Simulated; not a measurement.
# Co2S8Lu4, r2SCAN: a self-consistent calculation at fixed positions

Program: an electronic-structure code (development build), plane waves with its own PAW datasets. The cell is a known structure type with other elements put in, then strained and with its atoms displaced. It was generated, and needn't be a real material.

## Input

Lengths are in Å, energies in eV and positions fractional. Keys for the starting density, mixing and convergence are left out.

```yaml
crystal:
  lattice:
    - [-0.018095, 5.462727, 5.506854]
    - [5.513935, -0.010743, 5.499502]
    - [5.447071, 5.388512, 0.05612]
  atoms:
    - { symbol: Co, position: [0.988951, 0.006842, 0.013617] }
    - { symbol: Co, position: [0.256448, 0.253921, 0.24542] }
    - { symbol: S, position: [0.365119, 0.375501, 0.37853] }
    - { symbol: S, position: [0.391521, 0.854611, 0.882215] }
    - { symbol: S, position: [0.365222, 0.379359, 0.877053] }
    - { symbol: S, position: [0.860572, 0.411462, 0.86946] }
    - { symbol: S, position: [0.867826, 0.378361, 0.372235] }
    - { symbol: S, position: [0.874754, 0.87191, 0.879737] }
    - { symbol: S, position: [0.383965, 0.873569, 0.373925] }
    - { symbol: S, position: [0.878372, 0.888301, 0.36691] }
    - { symbol: Lu, position: [0.615226, 0.622548, 0.63571] }
    - { symbol: Lu, position: [0.104814, 0.636381, 0.634211] }
    - { symbol: Lu, position: [0.629975, 0.616128, 0.13107] }
    - { symbol: Lu, position: [0.623101, 0.116226, 0.625117] }
kpoints:
  mp_grid: { grid: [3, 3, 3], shift: [0.5, 0.0, 0.5] }
magnetization:
  spin_polarized: false
scf:
  occupations: { method: fermi_dirac }
  lower_state_search: "off"
hamiltonian:
  pseudopotentials: { kind: paw }
  xc: r2scan
basis:
  ecutwfc: 500
```

## Result

- Free energy: -76504.1607 eV per cell, -5464.5829 eV per atom (its zero depends on the PAW datasets)
- Energy extrapolated to zero smearing: -76503.8863 eV per cell
- Valence electrons: 182
- k-points at the start of the run: 14
- Spin: not polarised

Electrons near each atom are the smooth valence density's integral over a sphere (radii in Å: Co 1.39, S 1.32, Lu 1.40). The spheres may overlap, only waves up to 11 Å⁻¹ are summed, and the values aren't ionic charges.

| Atom | Electrons |
|---|---|
| Co 1 | 16.22 |
| Co 2 | 16.32 |
| S 3 | 5.38 |
| S 4 | 5.42 |
| S 5 | 5.40 |
| S 6 | 5.51 |
| S 7 | 5.39 |
| S 8 | 5.40 |
| S 9 | 5.37 |
| S 10 | 5.46 |
| Lu 11 | 22.84 |
| Lu 12 | 22.84 |
| Lu 13 | 22.89 |
| Lu 14 | 22.78 |

Long-wave Fourier components of the smooth valence density, as its integral over the cell times exp(-iG·r), in electrons:

| h k l | d, Å | Re | Im |
|---|---|---|---|
| 1 0 0 | 6.349 | -16.0 | 19.1 |
| 0 1 0 | 6.337 | -16.7 | 17.6 |
| 1 1 1 | 6.321 | -15.4 | -18.1 |
| 0 0 1 | 6.234 | -13.7 | 15.6 |
| 0 1 1 | 5.489 | -7.06 | -1.72 |
| 1 1 0 | 5.475 | -1.16 | 1.35 |
| 1 0 1 | 5.430 | -0.35 | -0.13 |
| 1 2 1 | 3.894 | 27.8 | -4.57 |
| 1 -1 0 | 3.891 | 28.2 | -2.08 |
| 2 1 1 | 3.878 | 27.8 | -4.69 |
| 1 0 -1 | 3.859 | 27.6 | 0.74 |
| 0 1 -1 | 3.833 | 27.7 | 0.64 |
| 1 1 2 | 3.830 | 27.4 | -0.25 |
| 0 2 1 | 3.325 | 41.5 | 33.6 |

This state isn't known to be the ground state.
